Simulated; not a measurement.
# Nb2Cu4Se8K2, a composed functional: a self-consistent calculation at fixed positions

Program: an electronic-structure code (development build), plane waves with its own PAW datasets. The cell is strained, with displaced atoms. It was generated, and needn't be a real material.

## Input

Lengths are in Å, energies in eV and positions fractional. Keys for the starting density, mixing and convergence are left out.

```yaml
crystal:
  lattice:
    - [-7.694849, 0.013844, -0.001681]
    - [0.001245, -0.005182, 5.738778]
    - [-0.016391, 9.496646, 2.860792]
  atoms:
    - { symbol: Nb, position: [0.755337, 0.380857, 0.220107] }
    - { symbol: Nb, position: [0.244904, 0.614086, 0.776512] }
    - { symbol: Cu, position: [0.000205, 0.470839, 0.995714] }
    - { symbol: Cu, position: [0.493601, 0.468, 0.999494] }
    - { symbol: Se, position: [0.739959, 0.753987, 0.006789] }
    - { symbol: Se, position: [0.247994, 0.75664, 0.993137] }
    - { symbol: K, position: [0.753291, 0.929431, 0.63394] }
    - { symbol: K, position: [0.242723, 0.56499, 0.366442] }
    - { symbol: Se, position: [0.748488, 0.536517, 0.428273] }
    - { symbol: Se, position: [0.252749, 0.962711, 0.567601] }
    - { symbol: Cu, position: [0.759521, 0.886048, 0.216085] }
    - { symbol: Cu, position: [0.25286, 0.114037, 0.772913] }
    - { symbol: Se, position: [0.002677, 0.144641, 0.211985] }
    - { symbol: Se, position: [0.993141, 0.359411, 0.78184] }
    - { symbol: Se, position: [0.489645, 0.141781, 0.222734] }
    - { symbol: Se, position: [0.507819, 0.364091, 0.788232] }
kpoints:
  mp_grid: { grid: [3, 4, 2], shift: [0.0, 0.5, 0.0] }
magnetization:
  spin_polarized: false
scf:
  occupations: { method: fermi_dirac, width: 0.122 }
  lower_state_search: "off"
hamiltonian:
  pseudopotentials: { kind: paw }
  xc: { exchange: r2scan, correlation: pbe }
basis:
  ecutwfc: 500
```

## Result

- Free energy: -82568.5541 eV per cell, -5160.5346 eV per atom (its zero depends on the PAW datasets)
- Energy extrapolated to zero smearing: -82568.5528 eV per cell
- Valence electrons: 248
- k-points at the start of the run: 12
- Spin: not polarised

Electrons near each atom are the smooth valence density's integral over a sphere (radii in Å: Nb 1.40, Cu 1.40, Se 1.40, K 1.40). The spheres may overlap, only waves up to 11 Å⁻¹ are summed, and the values aren't ionic charges.

| Atom | Electrons |
|---|---|
| Nb 1 | 11.40 |
| Nb 2 | 11.40 |
| Cu 3 | 18.62 |
| Cu 4 | 18.64 |
| Se 5 | 15.13 |
| Se 6 | 15.14 |
| K 7 | 7.83 |
| K 8 | 7.82 |
| Se 9 | 15.11 |
| Se 10 | 15.14 |
| Cu 11 | 18.64 |
| Cu 12 | 18.59 |
| Se 13 | 15.25 |
| Se 14 | 15.19 |
| Se 15 | 15.13 |
| Se 16 | 15.17 |

Long-wave Fourier components of the smooth valence density, as its integral over the cell times exp(-iG·r), in electrons:

| h k l | d, Å | Re | Im |
|---|---|---|---|
| 0 0 1 | 9.499 | 52.3 | 0.40 |
| 1 0 0 | 7.695 | 0.90 | -0.63 |
| 1 0 1 | 5.990 | 55.6 | 0.13 |
| 1 0 -1 | 5.969 | -55.6 | 1.63 |
| 0 1 0 | 5.496 | -23.1 | -9.95 |
| 0 1 1 | 5.491 | -23.4 | -11.1 |
| 0 0 2 | 4.750 | -22.1 | -0.32 |
| 1 -1 0 | 4.476 | 9.45 | -15.0 |
| 1 1 1 | 4.471 | 10.8 | 16.2 |
| 1 1 0 | 4.470 | -9.74 | -14.7 |
| 1 -1 -1 | 4.468 | -7.72 | 18.8 |
| 0 1 -1 | 4.256 | -38.4 | 16.2 |
| 0 1 2 | 4.249 | -37.0 | 13.1 |
| 1 0 2 | 4.048 | 9.58 | -2.31 |

This state isn't known to be the ground state.
